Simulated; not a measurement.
# Hf2Fe4, PBE with spin-orbit coupling: a self-consistent calculation at fixed positions

Program: an electronic-structure code (development build), plane waves with its own PAW datasets. The cell is a known structure type with other elements put in, at an estimated volume. It was generated, and needn't be a real material.

## Input

Lengths are in Å, energies in eV and positions fractional. Keys for the starting density, mixing and convergence are left out.

```yaml
crystal:
  lattice:
    - [0.0, 3.615098, 3.615098]
    - [3.615098, 0.0, 3.615098]
    - [3.615098, 3.615098, 0.0]
  atoms:
    - { symbol: Hf, position: [0.0, 0.0, 0.0] }
    - { symbol: Hf, position: [0.25, 0.25, 0.25] }
    - { symbol: Fe, position: [0.625, 0.625, 0.625] }
    - { symbol: Fe, position: [0.125, 0.625, 0.625] }
    - { symbol: Fe, position: [0.625, 0.625, 0.125] }
    - { symbol: Fe, position: [0.625, 0.125, 0.625] }
kpoints:
  mp_grid: { grid: [4, 4, 4], shift: [0.0, 0.0, 0.0] }
magnetization:
  noncollinear: true
  spin_orbit: true
scf:
  occupations: { method: fermi_dirac, width: 0.0296 }
hamiltonian:
  pseudopotentials: { kind: paw_fr }
  xc: pbe
basis:
  ecutwfc: 420
```

## Result

- Free energy: -49403.0760 eV per cell, -8233.8460 eV per atom (its zero depends on the PAW datasets)
- Energy extrapolated to zero smearing: -49403.0583 eV per cell
- Valence electrons: 116
- k-points at the start of the run: 8
- Spin: spinor wavefunctions, with every site's spin moment under 0.01 μB

Electrons near each atom are the smooth valence density's integral over a sphere (radii in Å: Hf 1.40, Fe 1.40). The spheres may overlap, only waves up to 11 Å⁻¹ are summed, and the values aren't ionic charges.

| Atom | Electrons |
|---|---|
| Hf 1 | 23.89 |
| Hf 2 | 23.89 |
| Fe 3 | 15.77 |
| Fe 4 | 15.77 |
| Fe 5 | 15.77 |
| Fe 6 | 15.77 |

Long-wave Fourier components of the smooth valence density, as its integral over the cell times exp(-iG·r), in electrons:

| h k l | d, Å | Re | Im |
|---|---|---|---|
| 0 0 1 | 4.174 | 1.83 | -1.83 |
| 0 1 0 | 4.174 | 1.83 | -1.83 |
| 1 0 0 | 4.174 | 1.83 | -1.83 |
| 1 1 1 | 4.174 | 1.83 | 1.83 |
| 0 1 -1 | 2.556 | 30.7 | 0.00 |
| 1 0 -1 | 2.556 | 30.7 | 0.00 |
| 1 1 2 | 2.556 | 30.7 | 0.00 |
| 1 2 1 | 2.556 | 30.7 | 0.00 |
| 1 -1 0 | 2.556 | 30.7 | 0.00 |
| 2 1 1 | 2.556 | 30.7 | 0.00 |
| 0 1 2 | 2.180 | 26.1 | 26.1 |
| 0 2 1 | 2.180 | 26.1 | 26.1 |
| 1 0 2 | 2.180 | 26.1 | 26.1 |
| 1 1 -1 | 2.180 | 26.1 | -26.1 |

A later search on this cell and these settings reached a state 218 meV per atom lower, so the state above isn't the ground state.
